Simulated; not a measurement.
# O8Ni2Mn4, PBE +U: a self-consistent calculation at fixed positions

Program: an electronic-structure code (development build), plane waves with its own PAW datasets. The cell matches entry 1530384 of the Crystallography Open Database, at 1.016 times its volume per atom.

## Input

Lengths are in Å, energies in eV and positions fractional. Keys for the starting density, mixing and convergence are left out.

```yaml
crystal:
  lattice:
    - [0.0, 4.24805835, 4.24805835]
    - [4.24805835, 0.0, 4.24805835]
    - [4.24805835, 4.24805835, 0.0]
  atoms:
    - { symbol: O, position: [0.385, 0.385, 0.385] }
    - { symbol: O, position: [0.405, 0.865, 0.865] }
    - { symbol: O, position: [0.385, 0.385, 0.845] }
    - { symbol: O, position: [0.865, 0.405, 0.865] }
    - { symbol: O, position: [0.845, 0.385, 0.385] }
    - { symbol: O, position: [0.865, 0.865, 0.865] }
    - { symbol: O, position: [0.385, 0.845, 0.385] }
    - { symbol: O, position: [0.865, 0.865, 0.405] }
    - { symbol: Ni, position: [0.0, 0.0, 0.0] }
    - { symbol: Ni, position: [0.25, 0.25, 0.25] }
    - { symbol: Mn, position: [0.625, 0.625, 0.625] }
    - { symbol: Mn, position: [0.125, 0.625, 0.625] }
    - { symbol: Mn, position: [0.625, 0.625, 0.125] }
    - { symbol: Mn, position: [0.625, 0.125, 0.625] }
kpoints:
  mp_grid: { grid: [4, 4, 4], shift: [0.0, 0.0, 0.0] }
magnetization:
  spin_polarized: true
scf:
  occupations: { method: fermi_dirac }
hamiltonian:
  pseudopotentials: { kind: paw }
  xc: pbe
  hubbard:
    projectors: all-electron-ortho-atomic
    sites:
      - { species: Mn, l: d, u_eff: 2.62 }
      - { species: Ni, l: d, u_eff: 6.69 }
basis:
  ecutwfc: 420
```

## Result

- Free energy: -31805.0585 eV per cell, -2271.7899 eV per atom (its zero depends on the PAW datasets)
- Energy extrapolated to zero smearing: -31804.9492 eV per cell
- Valence electrons: 144
- k-points at the start of the run: 36 (the crystal's symmetry wasn't imposed)
- Spin: collinear
- Total spin moment of the cell: about 12.0 μB

Electrons near each atom are the smooth valence density's integral over a sphere (radii in Å: O 0.95, Ni 1.38, Mn 1.40). The spheres may overlap, only waves up to 11 Å⁻¹ are summed, and the values aren't ionic charges. The spin moments are the program's own, from other spheres that don't overlap.

| Atom | Electrons | Spin moment, μB |
|---|---|---|
| O 1 | 5.69 | -0.08 |
| O 2 | 5.69 | -0.08 |
| O 3 | 5.69 | -0.08 |
| O 4 | 5.70 | -0.07 |
| O 5 | 5.69 | -0.08 |
| O 6 | 5.69 | -0.08 |
| O 7 | 5.70 | -0.07 |
| O 8 | 5.69 | -0.08 |
| Ni 9 | 17.56 | -1.65 |
| Ni 10 | 17.56 | -1.65 |
| Mn 11 | 14.75 | 3.54 |
| Mn 12 | 14.75 | 3.54 |
| Mn 13 | 14.75 | 3.54 |
| Mn 14 | 14.76 | 3.58 |

Long-wave Fourier components of the smooth valence density, as its integral over the cell times exp(-iG·r), in electrons:

| h k l | d, Å | Re | Im |
|---|---|---|---|
| 0 0 1 | 4.905 | -4.97 | 4.97 |
| 0 1 0 | 4.905 | -5.01 | 5.01 |
| 1 0 0 | 4.905 | -4.97 | 4.97 |
| 1 1 1 | 4.905 | -4.97 | -4.97 |
| 0 1 1 | 4.248 | 0.00 | 0.05 |
| 1 0 1 | 4.248 | 0.00 | -0.05 |
| 1 1 0 | 4.248 | 0.00 | 0.05 |
| 0 1 -1 | 3.004 | 27.3 | 0.00 |
| 1 0 -1 | 3.004 | 27.4 | 0.00 |
| 1 1 2 | 3.004 | 27.4 | 0.00 |
| 1 2 1 | 3.004 | 27.3 | 0.00 |
| 1 -1 0 | 3.004 | 27.3 | 0.00 |
| 2 1 1 | 3.004 | 27.5 | 0.00 |
| 0 1 2 | 2.562 | 24.8 | 24.8 |

This state isn't known to be the ground state.
